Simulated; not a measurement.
# Pd2Si2Gd2, a composed functional: a self-consistent calculation at fixed positions

Program: an electronic-structure code (development build), plane waves with its own PAW datasets. The cell is a known structure type with other elements put in, at an estimated volume. It was generated, and needn't be a real material.

## Input

Lengths are in Å, energies in eV and positions fractional. Keys for the starting density, mixing and convergence are left out.

```yaml
crystal:
  lattice:
    - [4.136755, 0.0, 0.0]
    - [0.0, 4.136755, 0.0]
    - [0.0, 0.0, 6.528796]
  atoms:
    - { symbol: Pd, position: [0.75, 0.25, 0.0] }
    - { symbol: Pd, position: [0.25, 0.75, 0.0] }
    - { symbol: Si, position: [0.25, 0.25, 0.175] }
    - { symbol: Si, position: [0.75, 0.75, 0.825] }
    - { symbol: Gd, position: [0.25, 0.25, 0.679] }
    - { symbol: Gd, position: [0.75, 0.75, 0.321] }
kpoints:
  mp_grid: { grid: [4, 4, 3], shift: [0.0, 0.0, 0.0] }
magnetization:
  spin_polarized: false
scf:
  occupations: { method: gaussian, width: 0.0114 }
  lower_state_search: "off"
hamiltonian:
  pseudopotentials: { kind: paw }
  xc:
    exchange: { pbe: { weight: 1.0, kappa: 0.464, mu: 0.1849 } }
    correlation: lda
basis:
  ecutwfc: 420
```

## Result

- Free energy: -33960.7599 eV per cell, -5660.1266 eV per atom (its zero depends on the PAW datasets)
- Energy extrapolated to zero smearing: -33960.7593 eV per cell
- Valence electrons: 80
- k-points at the start of the run: 12
- Spin: not polarised

Electrons near each atom are the smooth valence density's integral over a sphere (radii in Å: Pd 1.40, Si 1.40, Gd 1.40). The spheres may overlap, only waves up to 11 Å⁻¹ are summed, and the values aren't ionic charges.

| Atom | Electrons |
|---|---|
| Pd 1 | 17.90 |
| Pd 2 | 17.90 |
| Si 3 | 3.91 |
| Si 4 | 3.91 |
| Gd 5 | 15.97 |
| Gd 6 | 15.97 |

Long-wave Fourier components of the smooth valence density, as the integral over the cell of the density times exp(-iG·r), in electrons:

| h k l | d, Å | Re | Im |
|---|---|---|---|
| 0 0 1 | 6.529 | 21.9 | 0.00 |
| 0 1 1 | 3.494 | 18.5 | 0.00 |
| 0 1 -1 | 3.494 | -18.5 | 0.00 |
| 1 0 1 | 3.494 | 18.5 | 0.00 |
| 1 0 -1 | 3.494 | -18.5 | 0.00 |
| 0 0 2 | 3.264 | 8.60 | 0.00 |
| 1 1 0 | 2.925 | 0.12 | 0.00 |
| 1 -1 0 | 2.925 | -0.12 | 0.00 |
| 1 1 1 | 2.669 | 28.7 | 0.00 |
| 1 1 -1 | 2.669 | 28.7 | 0.00 |
| 1 -1 1 | 2.669 | -28.7 | 0.00 |
| 1 -1 -1 | 2.669 | -28.7 | 0.00 |
| 0 1 2 | 2.563 | -15.1 | 0.00 |
| 0 1 -2 | 2.563 | 15.1 | 0.00 |

A later search on this cell and these settings reached a state 70 meV per atom lower, so the state above isn't the ground state. Spin polarisation was switched off, and a magnetic state may lie much lower.
